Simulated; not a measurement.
# Fe9P3, PBE: a self-consistent calculation at fixed positions

Program: an electronic-structure code (development build), plane waves with its own PAW datasets. The cell is a known structure type with other elements put in, then strained and with its atoms displaced. It was generated, and needn't be a real material.

## Input

Lengths are in Å, energies in eV and positions fractional. Keys for the starting density, mixing and convergence are left out.

```yaml
crystal:
  lattice:
    - [4.966637, -0.007458, 0.018429]
    - [-2.489778, 4.245641, -0.027164]
    - [-2.456093, 1.384659, 7.824439]
  atoms:
    - { symbol: Fe, position: [0.602997, 0.402945, 0.248932] }
    - { symbol: Fe, position: [0.593325, 0.939208, 0.247057] }
    - { symbol: Fe, position: [0.049658, 0.403463, 0.243712] }
    - { symbol: Fe, position: [0.409153, 0.592222, 0.75901] }
    - { symbol: Fe, position: [0.945976, 0.599166, 0.752852] }
    - { symbol: Fe, position: [0.41632, 0.059947, 0.751949] }
    - { symbol: Fe, position: [0.339953, 0.680585, 0.0047] }
    - { symbol: Fe, position: [0.663181, 0.331176, 0.99407] }
    - { symbol: P, position: [0.004678, 0.003422, 0.999454] }
    - { symbol: Fe, position: [0.508027, 0.504489, 0.505161] }
    - { symbol: P, position: [0.133899, 0.852358, 0.430308] }
    - { symbol: P, position: [0.861532, 0.140431, 0.571075] }
kpoints:
  mp_grid: { grid: [4, 4, 3], shift: [0.0, 0.0, 0.0] }
magnetization:
  spin_polarized: false
scf:
  occupations: { method: fermi_dirac }
  lower_state_search: "off"
hamiltonian:
  pseudopotentials: { kind: paw }
  xc: pbe
basis:
  ecutwfc: 420
```

## Result

- Free energy: -42582.2069 eV per cell, -3548.5172 eV per atom (its zero depends on the PAW datasets)
- Energy extrapolated to zero smearing: -42581.7260 eV per cell
- Valence electrons: 159
- k-points at the start of the run: 26
- Spin: not polarised

Electrons near each atom are the smooth valence density's integral over a sphere (radii in Å: Fe 1.40, P 1.39). The spheres may overlap, only waves up to 11 Å⁻¹ are summed, and the values aren't ionic charges.

| Atom | Electrons |
|---|---|
| Fe 1 | 15.93 |
| Fe 2 | 15.98 |
| Fe 3 | 15.95 |
| Fe 4 | 15.94 |
| Fe 5 | 15.94 |
| Fe 6 | 15.98 |
| Fe 7 | 15.93 |
| Fe 8 | 15.95 |
| P 9 | 3.99 |
| Fe 10 | 15.67 |
| P 11 | 4.12 |
| P 12 | 4.12 |

Long-wave Fourier components of the smooth valence density, as its integral over the cell times exp(-iG·r), in electrons:

| h k l | d, Å | Re | Im |
|---|---|---|---|
| 0 0 1 | 7.839 | 14.0 | 0.64 |
| 1 -1 -1 | 4.214 | -40.0 | -0.70 |
| 1 0 0 | 4.213 | -39.8 | 2.65 |
| 0 1 0 | 4.181 | -38.0 | 0.75 |
| 1 -1 0 | 4.045 | -20.4 | -1.01 |
| 1 0 -1 | 4.019 | -19.5 | 0.54 |
| 0 1 1 | 3.979 | -17.5 | -0.34 |
| 0 0 2 | 3.920 | -32.9 | -0.09 |
| 1 0 1 | 3.464 | 15.6 | -2.42 |
| 0 1 -1 | 3.454 | 16.6 | 0.66 |
| 1 -1 -2 | 3.449 | 16.5 | -0.29 |
| 1 -1 1 | 3.187 | -6.67 | 2.06 |
| 1 0 -2 | 3.162 | -5.48 | -0.39 |
| 0 1 2 | 3.137 | -4.57 | 0.74 |

This state isn't known to be the ground state.
